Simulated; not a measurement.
# Cs2Cd2Br6, PBE with spin-orbit coupling: a self-consistent calculation at fixed positions

Program: an electronic-structure code (development build), plane waves with its own PAW datasets. The cell is strained, with displaced atoms. It was generated, and needn't be a real material.

## Input

Lengths are in Å, energies in eV and positions fractional. Keys for the starting density, mixing and convergence are left out.

```yaml
crystal:
  lattice:
    - [3.898398, 6.767132, 0.06077]
    - [-3.856203, 6.74277, 0.015214]
    - [0.039743, 0.038271, 6.75942]
  atoms:
    - { symbol: Cs, position: [0.313038, 0.355979, 0.635112] }
    - { symbol: Cs, position: [0.688575, 0.650954, 0.147964] }
    - { symbol: Cd, position: [0.994802, 0.001954, 0.363359] }
    - { symbol: Cd, position: [0.001613, 0.011302, 0.881054] }
    - { symbol: Br, position: [0.325779, 0.832545, 0.631303] }
    - { symbol: Br, position: [0.142988, 0.162497, 0.129276] }
    - { symbol: Br, position: [0.855322, 0.317808, 0.62017] }
    - { symbol: Br, position: [0.683199, 0.147159, 0.130128] }
    - { symbol: Br, position: [0.816292, 0.854858, 0.626421] }
    - { symbol: Br, position: [0.173387, 0.676715, 0.142771] }
kpoints:
  mp_grid: { grid: [3, 3, 3], shift: [0.5, 0.5, 0.5] }
magnetization:
  noncollinear: true
  spin_orbit: true
scf:
  occupations: { method: methfessel_paxton, width: 0.0277 }
hamiltonian:
  pseudopotentials: { kind: paw_fr }
  xc: pbe
basis:
  ecutwfc: 420
```

## Result

- Free energy: -44578.0166 eV per cell, -4457.8017 eV per atom (its zero depends on the PAW datasets)
- Energy extrapolated to zero smearing: -44578.0166 eV per cell
- Valence electrons: 100
- k-points at the start of the run: 14
- Spin: spinor wavefunctions, with every site's spin moment under 0.01 μB

Electrons near each atom are the smooth valence density's integral over a sphere (radii in Å: Cs 1.40, Cd 1.40, Br 1.40). The spheres may overlap, only waves up to 11 Å⁻¹ are summed, and the values aren't ionic charges.

| Atom | Electrons |
|---|---|
| Cs 1 | 6.67 |
| Cs 2 | 6.67 |
| Cd 3 | 18.71 |
| Cd 4 | 18.65 |
| Br 5 | 6.08 |
| Br 6 | 6.16 |
| Br 7 | 6.11 |
| Br 8 | 6.12 |
| Br 9 | 6.07 |
| Br 10 | 6.11 |

Long-wave Fourier components of the smooth valence density, as its integral over the cell times exp(-iG·r), in electrons:

| h k l | d, Å | Re | Im |
|---|---|---|---|
| 0 0 1 | 6.759 | 0.29 | -2.32 |
| 1 1 0 | 6.755 | 36.7 | -1.49 |
| 1 0 0 | 6.743 | 38.4 | 0.81 |
| 0 1 0 | 6.707 | 36.1 | -1.29 |
| 1 0 1 | 4.812 | 4.42 | -1.37 |
| 1 1 1 | 4.805 | 1.49 | -3.88 |
| 0 1 -1 | 4.772 | -0.35 | 0.59 |
| 1 1 -1 | 4.751 | 2.02 | 0.00 |
| 0 1 1 | 4.750 | 3.87 | -1.49 |
| 1 0 -1 | 4.736 | -1.21 | 2.51 |
| 2 1 0 | 3.905 | 31.4 | -3.98 |
| 1 2 0 | 3.884 | 31.3 | -1.52 |
| 1 -1 0 | 3.877 | 31.1 | 4.94 |
| 2 1 1 | 3.404 | 1.20 | -3.92 |

This state isn't known to be the ground state.
